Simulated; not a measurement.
# Pb2Gd2Au2, PBE: a self-consistent calculation at fixed positions

Program: an electronic-structure code (development build), plane waves with its own PAW datasets. The cell is a crystal's, with a point defect. It was generated, and needn't be a real material.

## Input

Lengths are in Å, energies in eV and positions fractional. Keys for the starting density, mixing and convergence are left out.

```yaml
crystal:
  lattice:
    - [-3.388005, 0.006999, 3.603123]
    - [3.284659, 0.037913, 3.499777]
    - [0.030915, 6.754652, 0.044912]
  atoms:
    - { symbol: Pb, position: [0.963539, 0.023226, 0.506086] }
    - { symbol: Gd, position: [0.510265, 0.519374, 0.997474] }
    - { symbol: Pb, position: [0.982477, 0.96809, 0.992326] }
    - { symbol: Gd, position: [0.454941, 0.52209, 0.479694] }
    - { symbol: Au, position: [0.00121, 0.530891, 0.250125] }
    - { symbol: Au, position: [0.539347, 0.014455, 0.716123] }
kpoints:
  mp_grid: { grid: [4, 4, 3], shift: [0.5, 0.0, 0.0] }
magnetization:
  spin_polarized: false
scf:
  occupations: { method: fermi_dirac }
  lower_state_search: "off"
hamiltonian:
  pseudopotentials: { kind: paw }
  xc: pbe
basis:
  ecutwfc: 420
```

## Result

- Free energy: -68763.1567 eV per cell, -11460.5261 eV per atom (its zero depends on the PAW datasets)
- Energy extrapolated to zero smearing: -68762.2874 eV per cell
- Valence electrons: 102
- k-points at the start of the run: 24
- Spin: not polarised

Electrons near each atom are the smooth valence density's integral over a sphere (radii in Å: Pb 1.40, Gd 1.40, Au 1.40). The spheres may overlap, only waves up to 11 Å⁻¹ are summed, and the values aren't ionic charges.

| Atom | Electrons |
|---|---|
| Pb 1 | 12.18 |
| Gd 2 | 15.90 |
| Pb 3 | 12.12 |
| Gd 4 | 15.97 |
| Au 5 | 18.02 |
| Au 6 | 18.04 |

Long-wave Fourier components of the smooth valence density, as the integral over the cell of the density times exp(-iG·r), in electrons:

| h k l | d, Å | Re | Im |
|---|---|---|---|
| 0 0 1 | 6.754 | -3.52 | -1.11 |
| 1 0 0 | 4.936 | -6.18 | 4.28 |
| 0 1 0 | 4.790 | -6.74 | 5.82 |
| 1 0 1 | 3.989 | -1.61 | -23.2 |
| 1 0 -1 | 3.981 | 6.69 | 28.2 |
| 0 1 1 | 3.936 | 0.98 | 33.3 |
| 0 1 -1 | 3.878 | -7.28 | -26.5 |
| 1 1 0 | 3.550 | 15.0 | 9.93 |
| 0 0 2 | 3.377 | 14.9 | -1.86 |
| 1 -1 0 | 3.335 | 12.6 | 7.24 |
| 1 1 1 | 3.160 | 0.72 | -2.59 |
| 1 1 -1 | 3.125 | 3.47 | -2.84 |
| 1 -1 -1 | 3.002 | 7.36 | -7.17 |
| 1 -1 1 | 2.979 | 0.48 | -7.61 |

This state isn't known to be the ground state. Spin polarisation was switched off, and a magnetic state may lie much lower.
